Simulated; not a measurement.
# Ni8W2, PBE: a self-consistent calculation at fixed positions

Program: an electronic-structure code (development build), plane waves with its own PAW datasets. The cell is strained, with displaced atoms. It was generated, and needn't be a real material.

## Input

Lengths are in Å, energies in eV and positions fractional. Keys for the starting density, mixing and convergence are left out.

```yaml
crystal:
  lattice:
    - [-2.946786, 2.940562, 5.482027]
    - [2.944216, -2.941646, 1.826544]
    - [2.947066, 2.943211, -1.828616]
  atoms:
    - { symbol: Ni, position: [0.188454, 0.008075, 0.617002] }
    - { symbol: Ni, position: [0.679315, 0.480482, 0.580015] }
    - { symbol: Ni, position: [0.067184, 0.45056, 0.784615] }
    - { symbol: Ni, position: [0.565784, 0.998238, 0.778684] }
    - { symbol: Ni, position: [0.249798, 0.488241, 0.422718] }
    - { symbol: Ni, position: [0.789384, 0.979573, 0.373317] }
    - { symbol: Ni, position: [0.418885, 0.026705, 0.233388] }
    - { symbol: Ni, position: [0.912084, 0.455587, 0.16921] }
    - { symbol: W, position: [0.985427, 0.983499, 0.972079] }
    - { symbol: W, position: [0.455716, 0.5209, 0.9642] }
kpoints:
  mp_grid: { grid: [3, 4, 4], shift: [0.5, 0.5, 0.5] }
magnetization:
  spin_polarized: false
scf:
  occupations: { method: fermi_dirac }
  lower_state_search: "off"
hamiltonian:
  pseudopotentials: { kind: paw }
  xc: pbe
basis:
  ecutwfc: 420
```

## Result

- Free energy: -67486.5671 eV per cell, -6748.6567 eV per atom (its zero depends on the PAW datasets)
- Energy extrapolated to zero smearing: -67486.3970 eV per cell
- Valence electrons: 172
- k-points at the start of the run: 24
- Spin: not polarised

Electrons near each atom are the smooth valence density's integral over a sphere (radii in Å: Ni 1.38, W 1.40). The spheres may overlap, only waves up to 11 Å⁻¹ are summed, and the values aren't ionic charges.

| Atom | Electrons |
|---|---|
| Ni 1 | 17.94 |
| Ni 2 | 17.73 |
| Ni 3 | 18.11 |
| Ni 4 | 17.85 |
| Ni 5 | 18.04 |
| Ni 6 | 17.83 |
| Ni 7 | 17.83 |
| Ni 8 | 17.96 |
| W 9 | 12.45 |
| W 10 | 12.43 |

Long-wave Fourier components of the smooth valence density, as the integral over the cell of the density times exp(-iG·r), in electrons:

| h k l | d, Å | Re | Im |
|---|---|---|---|
| 1 0 0 | 6.208 | 3.23 | -2.58 |
| 1 0 -1 | 4.276 | -1.74 | 3.39 |
| 0 1 0 | 4.272 | 1.18 | -11.0 |
| 0 0 1 | 4.164 | -15.0 | 4.89 |
| 1 -1 0 | 4.162 | -15.4 | 7.77 |
| 0 1 -1 | 3.457 | -0.99 | 2.95 |
| 2 0 -1 | 3.106 | -1.08 | 7.86 |
| 1 1 -1 | 3.105 | -16.5 | -7.64 |
| 1 1 0 | 3.104 | -21.4 | -2.56 |
| 2 0 0 | 3.104 | 1.23 | -4.87 |
| 1 0 1 | 2.981 | 9.80 | 2.12 |
| 2 -1 0 | 2.981 | 4.21 | 7.34 |
| 1 -1 -1 | 2.946 | -13.9 | -1.97 |
| 1 -1 1 | 2.942 | -7.69 | 7.17 |

This state isn't known to be the ground state. Spin polarisation was switched off, and a magnetic state may lie much lower.
